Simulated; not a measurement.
# Ca3NP, PBE: a self-consistent calculation at fixed positions

Program: an electronic-structure code (development build), plane waves with its own PAW datasets. The cell is strained, with displaced atoms. It was generated, and needn't be a real material.

## Input

Lengths are in Å, energies in eV and positions fractional. Keys for the starting density, mixing and convergence are left out.

```yaml
crystal:
  lattice:
    - [4.687732, -0.015357, -0.035027]
    - [-0.015357, 4.639396, -0.059886]
    - [-0.035027, -0.059886, 4.876263]
  atoms:
    - { symbol: Ca, position: [0.982273, 0.477694, 0.505597] }
    - { symbol: Ca, position: [0.515047, 0.995515, 0.51909] }
    - { symbol: Ca, position: [0.494644, 0.515117, 0.00014] }
    - { symbol: "N", position: [0.516254, 0.527369, 0.502445] }
    - { symbol: P, position: [0.975197, 0.002917, 0.006239] }
kpoints:
  mp_grid: { grid: [4, 4, 4], shift: [0.5, 0.5, 0.0] }
magnetization:
  spin_polarized: false
scf:
  occupations: { method: fermi_dirac }
  lower_state_search: "off"
hamiltonian:
  pseudopotentials: { kind: paw }
  xc: pbe
basis:
  ecutwfc: 420
```

## Result

- Free energy: -6595.1498 eV per cell, -1319.0300 eV per atom (its zero depends on the PAW datasets)
- Energy extrapolated to zero smearing: -6595.1496 eV per cell
- Valence electrons: 40
- k-points at the start of the run: 32
- Spin: not polarised

Electrons near each atom are the smooth valence density's integral over a sphere (radii in Å: Ca 1.40, N 1.02, P 1.39). The spheres may overlap, only waves up to 11 Å⁻¹ are summed, and the values aren't ionic charges.

| Atom | Electrons |
|---|---|
| Ca 1 | 8.63 |
| Ca 2 | 8.66 |
| Ca 3 | 8.52 |
| N 4 | 4.85 |
| P 5 | 4.29 |

Long-wave Fourier components of the smooth valence density, as its integral over the cell times exp(-iG·r), in electrons:

| h k l | d, Å | Re | Im |
|---|---|---|---|
| 0 0 1 | 4.875 | -8.63 | 1.11 |
| 1 0 0 | 4.687 | -8.65 | 2.33 |
| 0 1 0 | 4.638 | -8.43 | 0.60 |
| 1 0 -1 | 3.404 | 0.21 | -0.85 |
| 0 1 -1 | 3.403 | 0.14 | 0.17 |
| 1 0 1 | 3.354 | -0.03 | -2.17 |
| 0 1 1 | 3.319 | 0.04 | 0.92 |
| 1 -1 0 | 3.308 | 0.00 | 2.37 |
| 1 1 0 | 3.286 | 0.05 | -2.23 |
| 1 1 -1 | 2.761 | 13.7 | 2.54 |
| 1 -1 1 | 2.747 | 13.6 | -0.91 |
| 1 -1 -1 | 2.728 | 13.6 | 0.70 |
| 1 1 1 | 2.690 | 13.4 | 0.88 |
| 0 0 2 | 2.437 | 17.5 | -1.61 |

This state isn't known to be the ground state.
